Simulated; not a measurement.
# Cs3Si2Al2, PBE: a self-consistent calculation at fixed positions

Program: an electronic-structure code (development build), plane waves with its own PAW datasets. The cell is a known structure type with other elements put in, at an estimated volume. It was generated, and needn't be a real material.

## Input

Lengths are in Å, energies in eV and positions fractional. Keys for the starting density, mixing and convergence are left out.

```yaml
crystal:
  lattice:
    - [0.0, 0.0, 5.264813]
    - [4.356086, 0.0, 0.0]
    - [2.178043, 10.138988, -2.632407]
  atoms:
    - { symbol: Cs, position: [0.0, 0.5, 0.0] }
    - { symbol: Si, position: [0.3665, 0.6335, 0.733] }
    - { symbol: Si, position: [0.6335, 0.3665, 0.267] }
    - { symbol: Al, position: [0.4357, 0.0643, 0.8714] }
    - { symbol: Al, position: [0.5643, 0.9357, 0.1286] }
    - { symbol: Cs, position: [0.185, 0.815, 0.37] }
    - { symbol: Cs, position: [0.815, 0.185, 0.63] }
kpoints:
  mp_grid: { grid: [4, 4, 2], shift: [0.0, 0.5, 0.5] }
magnetization:
  spin_polarized: false
scf:
  occupations: { method: fermi_dirac }
  lower_state_search: "off"
hamiltonian:
  pseudopotentials: { kind: paw }
  xc: pbe
basis:
  ecutwfc: 420
```

## Result

- Free energy: -19357.0988 eV per cell, -2765.2998 eV per atom (its zero depends on the PAW datasets)
- Energy extrapolated to zero smearing: -19357.0201 eV per cell
- Valence electrons: 41
- k-points at the start of the run: 16
- Spin: not polarised

Electrons near each atom are the smooth valence density's integral over a sphere (radii in Å: Cs 1.40, Si 1.40, Al 1.40). The spheres may overlap, only waves up to 11 Å⁻¹ are summed, and the values aren't ionic charges.

| Atom | Electrons |
|---|---|
| Cs 1 | 6.72 |
| Si 2 | 3.09 |
| Si 3 | 3.09 |
| Al 4 | 2.00 |
| Al 5 | 2.00 |
| Cs 6 | 6.71 |
| Cs 7 | 6.71 |

Long-wave Fourier components of the smooth valence density, as its integral over the cell times exp(-iG·r), in electrons:

| h k l | d, Å | Re | Im |
|---|---|---|---|
| 0 0 1 | 10.139 | -0.08 | 0.00 |
| 1 0 0 | 5.096 | 3.66 | 0.00 |
| 1 0 -1 | 5.096 | 3.66 | 0.00 |
| 0 0 2 | 5.069 | -0.37 | 0.00 |
| 0 1 0 | 4.259 | -1.72 | 0.00 |
| 0 1 1 | 4.259 | -1.72 | 0.00 |
| 1 0 1 | 4.154 | -1.70 | 0.00 |
| 1 0 -2 | 4.154 | -1.71 | 0.00 |
| 0 1 2 | 3.662 | -8.59 | 0.00 |
| 0 1 -1 | 3.662 | -8.59 | 0.00 |
| 0 0 3 | 3.380 | 9.29 | 0.00 |
| 1 1 0 | 3.356 | 5.10 | 0.00 |
| 1 -1 -1 | 3.356 | 5.10 | 0.00 |
| 1 0 -3 | 3.213 | 11.2 | 0.00 |

This state isn't known to be the ground state.
